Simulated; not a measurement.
# CdC3O3, a composed functional: a self-consistent calculation at fixed positions

Program: an electronic-structure code (development build), plane waves with its own PAW datasets. The system is an isolated atom, molecule or cluster in a periodic box.

## Input

Lengths are in Å, energies in eV and positions fractional. Keys for the starting density, mixing and convergence are left out.

```yaml
crystal:
  lattice:
    - [14.382777, 0.0, 0.0]
    - [0.0, 14.382777, 0.0]
    - [0.0, 0.0, 14.382777]
  atoms:
    - { symbol: Cd, position: [0.5, 0.5, 0.5] }
    - { symbol: C, position: [0.643036286, 0.5, 0.5] }
    - { symbol: O, position: [0.72299303, 0.5, 0.5] }
    - { symbol: C, position: [0.428481857, 0.623873057, 0.5] }
    - { symbol: O, position: [0.388503485, 0.693117629, 0.5] }
    - { symbol: C, position: [0.428481857, 0.376126943, 0.5] }
    - { symbol: O, position: [0.388503485, 0.306882371, 0.5] }
kpoints:
  mp_grid: { grid: [1, 1, 1], shift: [0.0, 0.0, 0.0] }
magnetization:
  spin_polarized: false
scf:
  occupations: { method: methfessel_paxton, width: 0.109 }
  lower_state_search: "off"
hamiltonian:
  pseudopotentials: { kind: paw }
  xc:
    exchange: { pbe: { weight: 1.0, kappa: 0.933, mu: 0.1428 } }
    correlation: lda
basis:
  ecutwfc: 420
```

## Result

- Free energy: -10705.2903 eV per cell, -1529.3272 eV per atom (its zero depends on the PAW datasets)
- Energy extrapolated to zero smearing: -10705.2903 eV per cell
- Valence electrons: 50
- k-points at the start of the run: 1
- Spin: not polarised

Electrons near each atom are the smooth valence density's integral over a sphere (radii in Å: Cd 1.40, C 1.06, O 0.95). The spheres may overlap, only waves up to 11 Å⁻¹ are summed, and the values aren't ionic charges.

| Atom | Electrons |
|---|---|
| Cd 1 | 19.12 |
| C 2 | 4.80 |
| O 3 | 5.96 |
| C 4 | 4.80 |
| O 5 | 5.96 |
| C 6 | 4.80 |
| O 7 | 5.96 |

Long-wave Fourier components of the smooth valence density, as its integral over the cell times exp(-iG·r), in electrons:

| h k l | d, Å | Re | Im |
|---|---|---|---|
| 0 0 1 | 14.383 | -48.9 | 0.00 |
| 0 1 0 | 14.383 | -39.0 | 0.00 |
| 1 0 0 | 14.383 | -39.0 | -2.16 |
| 0 1 1 | 10.170 | 38.1 | 0.00 |
| 0 1 -1 | 10.170 | 38.1 | 0.00 |
| 1 0 1 | 10.170 | 38.1 | 2.12 |
| 1 0 -1 | 10.170 | 38.1 | 2.12 |
| 1 1 0 | 10.170 | 30.4 | -3.78 |
| 1 -1 0 | 10.170 | 30.4 | -3.78 |
| 1 1 1 | 8.304 | -29.7 | 3.72 |
| 1 1 -1 | 8.304 | -29.7 | 3.72 |
| 1 -1 1 | 8.304 | -29.7 | 3.72 |
| 1 -1 -1 | 8.304 | -29.7 | 3.72 |
| 0 0 2 | 7.191 | 45.9 | 0.00 |

This state isn't known to be the ground state.
